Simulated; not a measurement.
# B2Ru3Sm, PBE: a self-consistent calculation at fixed positions

Program: an electronic-structure code (development build), plane waves with its own PAW datasets. The cell matches entry 1510820 of the Crystallography Open Database, at 0.984 times its volume per atom.

## Input

Lengths are in Å, energies in eV and positions fractional. Keys for the starting density, mixing and convergence are left out.

```yaml
crystal:
  lattice:
    - [5.50685574, 0.0, 0.0]
    - [-2.75342787, 4.76908031, 0.0]
    - [0.0, 0.0, 2.9812223]
  atoms:
    - { symbol: B, position: [0.3333, 0.6667, 0.0] }
    - { symbol: B, position: [0.6666, 0.3333, 0.0] }
    - { symbol: Ru, position: [0.5, 0.0, 0.5], spin: 2.0 }
    - { symbol: Ru, position: [0.5, 0.5, 0.5], spin: -2.0 }
    - { symbol: Ru, position: [0.0, 0.5, 0.5], spin: 2.0 }
    - { symbol: Sm, position: [0.0, 0.0, 0.0], spin: -5.0 }
kpoints:
  mp_grid: { grid: [4, 4, 6], shift: [0.0, 0.0, 0.0] }
magnetization:
  spin_polarized: true
scf:
  occupations: { method: fermi_dirac }
hamiltonian:
  pseudopotentials: { kind: paw }
  xc: pbe
basis:
  ecutwfc: 420
```

## Result

- Free energy: -26194.6931 eV per cell, -4365.7822 eV per atom (its zero depends on the PAW datasets)
- Energy extrapolated to zero smearing: -26194.5421 eV per cell
- Valence electrons: 70
- k-points at the start of the run: 40
- Spin: collinear
- Total spin moment of the cell: about -4.9 μB

Electrons near each atom are the smooth valence density's integral over a sphere (radii in Å: B 1.15, Ru 1.40, Sm 1.40). The spheres may overlap, only waves up to 11 Å⁻¹ are summed, and the values aren't ionic charges. The spin moments are the program's own, from other spheres that don't overlap.

| Atom | Electrons | Spin moment, μB |
|---|---|---|
| B 1 | 3.21 | -0.01 |
| B 2 | 3.21 | -0.01 |
| Ru 3 | 15.54 | 0.19 |
| Ru 4 | 15.54 | 0.19 |
| Ru 5 | 15.54 | 0.19 |
| Sm 6 | 13.89 | -5.40 |

Long-wave Fourier components of the smooth valence density, as its integral over the cell times exp(-iG·r), in electrons:

| h k l | d, Å | Re | Im |
|---|---|---|---|
| 0 1 0 | 4.769 | -2.98 | 0.00 |
| 1 0 0 | 4.769 | -2.98 | 0.00 |
| 1 -1 0 | 4.769 | -2.98 | 0.00 |
| 0 0 1 | 2.981 | -17.4 | 0.00 |
| 1 1 0 | 2.753 | 1.30 | 0.00 |
| 1 -2 0 | 2.753 | 1.30 | 0.00 |
| 2 -1 0 | 2.753 | 1.30 | 0.00 |
| 0 1 1 | 2.528 | 14.2 | 0.00 |
| 0 1 -1 | 2.528 | 14.2 | 0.00 |
| 1 0 1 | 2.528 | 14.2 | 0.00 |
| 1 0 -1 | 2.528 | 14.2 | 0.00 |
| 1 -1 1 | 2.528 | 14.2 | 0.00 |
| 1 -1 -1 | 2.528 | 14.2 | 0.00 |
| 0 2 0 | 2.385 | 28.1 | 0.00 |

This state isn't known to be the ground state. An open f shell has many self-consistent states, and a run often ends in a higher one.
